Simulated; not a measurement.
# HfO2, PBE: a self-consistent calculation at fixed positions

Program: an electronic-structure code (development build), plane waves with its own PAW datasets. The system is an isolated atom, molecule or cluster in a periodic box.

## Input

Lengths are in Å, energies in eV and positions fractional. Keys for the starting density, mixing and convergence are left out.

```yaml
crystal:
  lattice:
    - [12.655975, 0.0, 0.0]
    - [0.0, 12.655975, 0.0]
    - [0.0, 0.0, 12.655975]
  atoms:
    - { symbol: Hf, position: [0.5, 0.5, 0.5], spin: 0.6667 }
    - { symbol: O, position: [0.642013644, 0.5, 0.598519199], spin: 0.6667 }
    - { symbol: O, position: [0.357986356, 0.5, 0.598519199], spin: 0.6667 }
kpoints:
  mp_grid: { grid: [1, 1, 1], shift: [0.0, 0.0, 0.0] }
magnetization:
  spin_polarized: true
scf:
  occupations: { method: gaussian, width: 0.0126 }
hamiltonian:
  pseudopotentials: { kind: paw }
  xc: pbe
basis:
  ecutwfc: 420
```

## Result

- Free energy: -16849.9852 eV per cell, -5616.6617 eV per atom (its zero depends on the PAW datasets)
- Energy extrapolated to zero smearing: -16849.9852 eV per cell
- Valence electrons: 38
- k-points at the start of the run: 1
- Spin: collinear, with every site's spin moment under 0.01 μB

Electrons near each atom are the smooth valence density's integral over a sphere (radii in Å: Hf 1.40, O 0.95). The spheres may overlap, only waves up to 11 Å⁻¹ are summed, and the values aren't ionic charges.

| Atom | Electrons |
|---|---|
| Hf 1 | 23.67 |
| O 2 | 5.35 |
| O 3 | 5.35 |

Long-wave Fourier components of the smooth valence density, as its integral over the cell times exp(-iG·r), in electrons:

| h k l | d, Å | Re | Im |
|---|---|---|---|
| 0 0 1 | 12.656 | -34.7 | 7.56 |
| 0 1 0 | 12.656 | -37.1 | 0.00 |
| 1 0 0 | 12.656 | -32.3 | 0.00 |
| 0 1 1 | 8.949 | 34.0 | -7.35 |
| 0 1 -1 | 8.949 | 34.0 | 7.35 |
| 1 0 1 | 8.949 | 30.1 | -4.70 |
| 1 0 -1 | 8.949 | 30.1 | 4.70 |
| 1 1 0 | 8.949 | 31.6 | 0.00 |
| 1 -1 0 | 8.949 | 31.6 | 0.00 |
| 1 1 1 | 7.307 | -29.4 | 4.57 |
| 1 1 -1 | 7.307 | -29.4 | -4.57 |
| 1 -1 1 | 7.307 | -29.4 | 4.57 |
| 1 -1 -1 | 7.307 | -29.4 | -4.57 |
| 0 0 2 | 6.328 | 26.6 | -11.5 |

This state isn't known to be the ground state.
